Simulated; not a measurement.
# Cu2I2, PBE: a self-consistent calculation at fixed positions

Program: an electronic-structure code (development build), plane waves with its own PAW datasets. The cell is a known structure type with other elements put in, then strained and with its atoms displaced. It was generated, and needn't be a real material.

## Input

Lengths are in Å, energies in eV and positions fractional. Keys for the starting density, mixing and convergence are left out.

```yaml
crystal:
  lattice:
    - [2.211559, 3.822596, -0.013019]
    - [-2.203903, 3.818176, -0.012182]
    - [-0.001374, -0.023868, 7.196435]
  atoms:
    - { symbol: Cu, position: [0.279479, 0.395637, 0.003724] }
    - { symbol: Cu, position: [0.647991, 0.669402, 0.482131] }
    - { symbol: I, position: [0.410526, 0.295569, 0.363259] }
    - { symbol: I, position: [0.644757, 0.684873, 0.874248] }
kpoints:
  mp_grid: { grid: [5, 5, 3], shift: [0.5, 0.0, 0.0] }
magnetization:
  spin_polarized: false
scf:
  occupations: { method: fermi_dirac }
  lower_state_search: "off"
hamiltonian:
  pseudopotentials: { kind: paw }
  xc: pbe
basis:
  ecutwfc: 420
```

## Result

- Free energy: -28276.5104 eV per cell, -7069.1276 eV per atom (its zero depends on the PAW datasets)
- Energy extrapolated to zero smearing: -28276.5104 eV per cell
- Valence electrons: 72
- k-points at the start of the run: 38
- Spin: not polarised

Electrons near each atom are the smooth valence density's integral over a sphere (radii in Å: Cu 1.40, I 1.40). The spheres may overlap, only waves up to 11 Å⁻¹ are summed, and the values aren't ionic charges.

| Atom | Electrons |
|---|---|
| Cu 1 | 18.35 |
| Cu 2 | 18.37 |
| I 3 | 15.18 |
| I 4 | 15.08 |

Long-wave Fourier components of the smooth valence density, as its integral over the cell times exp(-iG·r), in electrons:

| h k l | d, Å | Re | Im |
|---|---|---|---|
| 0 0 1 | 7.196 | 0.90 | -3.14 |
| 1 0 0 | 3.826 | -30.1 | 0.20 |
| 1 1 0 | 3.820 | -22.8 | 0.70 |
| 0 1 0 | 3.820 | -28.6 | 3.71 |
| 0 0 2 | 3.598 | 29.1 | 25.8 |
| 1 1 -1 | 3.384 | -16.2 | 14.3 |
| 1 0 -1 | 3.384 | 17.3 | -20.5 |
| 0 1 -1 | 3.378 | 8.18 | -8.87 |
| 1 0 1 | 3.373 | -2.02 | -13.8 |
| 0 1 1 | 3.370 | -19.8 | -8.17 |
| 1 1 1 | 3.365 | 11.2 | 13.1 |
| 1 1 -2 | 2.628 | -13.9 | 6.47 |
| 1 0 -2 | 2.626 | -3.91 | 12.5 |
| 0 1 -2 | 2.623 | -14.1 | 11.5 |

This state isn't known to be the ground state.
